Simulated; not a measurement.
# SeRb2, a composed functional: a self-consistent calculation at fixed positions

Program: an electronic-structure code (development build), plane waves with its own PAW datasets. The cell is strained, with displaced atoms. It was generated, and needn't be a real material.

## Input

Lengths are in Å, energies in eV and positions fractional. Keys for the starting density, mixing and convergence are left out.

```yaml
crystal:
  lattice:
    - [0.059214, 3.974798, 4.023016]
    - [4.049329, 0.048927, 4.033303]
    - [4.035615, 3.971371, 0.062641]
  atoms:
    - { symbol: Se, position: [0.030223, 0.051744, 0.005432] }
    - { symbol: Rb, position: [0.274129, 0.184372, 0.264803] }
    - { symbol: Rb, position: [0.784802, 0.710178, 0.737991] }
kpoints:
  mp_grid: { grid: [2, 2, 2], shift: [0, 0, 0] }
magnetization:
  spin_polarized: false
scf:
  occupations: { method: cold, width: 0.1164 }
hamiltonian:
  pseudopotentials: { kind: paw }
  xc: { preset: r2scan0, exx: 0.098 }
basis:
  ecutwfc: 500
```

## Result

The hybrid ran on the mesh above. Its free energy and density were then corrected to a 4×4×4 mesh, by adding the change that an r2SCAN run showed between the two meshes.

- Free energy: -12036.9966 eV per cell, -4012.3322 eV per atom (its zero depends on the PAW datasets)
- Valence electrons: 34
- k-points at the start of the run: 8
- Spin: not polarised

Electrons near each atom are the smooth valence density's integral over a sphere (radii in Å: Se 1.40, Rb 1.40). The spheres may overlap, only waves up to 11 Å⁻¹ are summed, and the values aren't ionic charges.

| Atom | Electrons |
|---|---|
| Se 1 | 15.05 |
| Rb 2 | 7.49 |
| Rb 3 | 7.49 |

Long-wave Fourier components of the smooth valence density, as the integral over the cell of the density times exp(-iG·r), in electrons:

| h k l | d, Å | Re | Im |
|---|---|---|---|
| 1 1 1 | 4.668 | 11.5 | -7.31 |
| 0 1 0 | 4.592 | 14.0 | -4.09 |
| 1 0 0 | 4.577 | 13.9 | -2.67 |
| 0 0 1 | 4.572 | 12.7 | -0.46 |
| 0 1 1 | 4.012 | 1.48 | -8.04 |
| 1 1 0 | 3.996 | 0.26 | -7.93 |
| 1 0 1 | 3.948 | 1.67 | -0.71 |
| 1 2 1 | 2.857 | 13.7 | -4.57 |
| 1 1 2 | 2.830 | 16.3 | -4.78 |
| 2 1 1 | 2.827 | 15.4 | -7.41 |
| 1 0 -1 | 2.806 | 17.7 | -2.94 |
| 1 -1 0 | 2.798 | 16.9 | -2.34 |
| 0 1 -1 | 2.791 | 16.9 | -0.48 |
| 1 2 2 | 2.438 | 5.78 | -7.24 |

This state isn't known to be the ground state.
